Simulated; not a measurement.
# PLiS4Pr, a composed functional: a self-consistent calculation at fixed positions

Program: an electronic-structure code (development build), plane waves with its own PAW datasets. The cell is a known structure type with other elements put in, then strained and with its atoms displaced. It was generated, and needn't be a real material.

## Input

Lengths are in Å, energies in eV and positions fractional. Keys for the starting density, mixing and convergence are left out.

```yaml
crystal:
  lattice:
    - [-0.006788, 5.923732, 0.019648]
    - [5.921974, -0.006788, -0.014763]
    - [2.96906, 2.94321, -4.643498]
  atoms:
    - { symbol: P, position: [0.744175, 0.243539, 0.489297] }
    - { symbol: Li, position: [0.483397, 0.508845, 0.013536] }
    - { symbol: S, position: [0.409336, 0.939993, 0.673052] }
    - { symbol: S, position: [0.080061, 0.172132, 0.264627] }
    - { symbol: S, position: [0.867517, 0.347977, 0.715711] }
    - { symbol: S, position: [0.66083, 0.530248, 0.298416] }
    - { symbol: Pr, position: [0.990664, 0.000464, 0.031295] }
kpoints:
  mp_grid: { grid: [4, 4, 4], shift: [0.5, 0.0, 0.0] }
magnetization:
  spin_polarized: false
scf:
  occupations: { method: cold, width: 0.0291 }
  lower_state_search: standard
hamiltonian:
  pseudopotentials: { kind: paw }
  xc: { exchange: r2scan, correlation: pbesol }
basis:
  ecutwfc: 500
```

## Result

- Free energy: -11563.9042 eV per cell, -1651.9863 eV per atom (its zero depends on the PAW datasets)
- Energy extrapolated to zero smearing: -11563.9043 eV per cell
- Valence electrons: 45
- k-points at the start of the run: 32
- Spin: not polarised

Electrons near each atom are the smooth valence density's integral over a sphere (radii in Å: P 1.39, Li 1.40, S 1.32, Pr 1.40). The spheres may overlap, only waves up to 11 Å⁻¹ are summed, and the values aren't ionic charges.

| Atom | Electrons |
|---|---|
| P 1 | 5.97 |
| Li 2 | 2.65 |
| S 3 | 5.54 |
| S 4 | 5.79 |
| S 5 | 5.55 |
| S 6 | 5.96 |
| Pr 7 | 10.74 |

Long-wave Fourier components of the smooth valence density, as its integral over the cell times exp(-iG·r), in electrons:

| h k l | d, Å | Re | Im |
|---|---|---|---|
| 1 0 0 | 5.010 | 7.63 | 6.10 |
| 0 1 1 | 5.005 | 5.04 | 5.12 |
| 0 1 0 | 4.983 | 6.24 | -8.43 |
| 1 0 1 | 4.980 | 8.94 | -7.10 |
| 0 0 1 | 4.646 | 3.08 | -2.39 |
| 1 -1 0 | 4.193 | 5.58 | -0.15 |
| 1 1 1 | 4.183 | 7.09 | -0.33 |
| 1 -1 -1 | 3.125 | 10.8 | 12.2 |
| 1 1 0 | 3.111 | 9.59 | -10.1 |
| 1 1 2 | 3.107 | 7.76 | 8.80 |
| 1 -1 1 | 3.100 | 10.1 | -9.31 |
| 2 0 1 | 2.962 | -0.32 | -0.26 |
| 0 2 1 | 2.961 | 0.52 | -2.19 |
| 1 0 -1 | 2.752 | 3.66 | 0.48 |

This state isn't known to be the ground state.
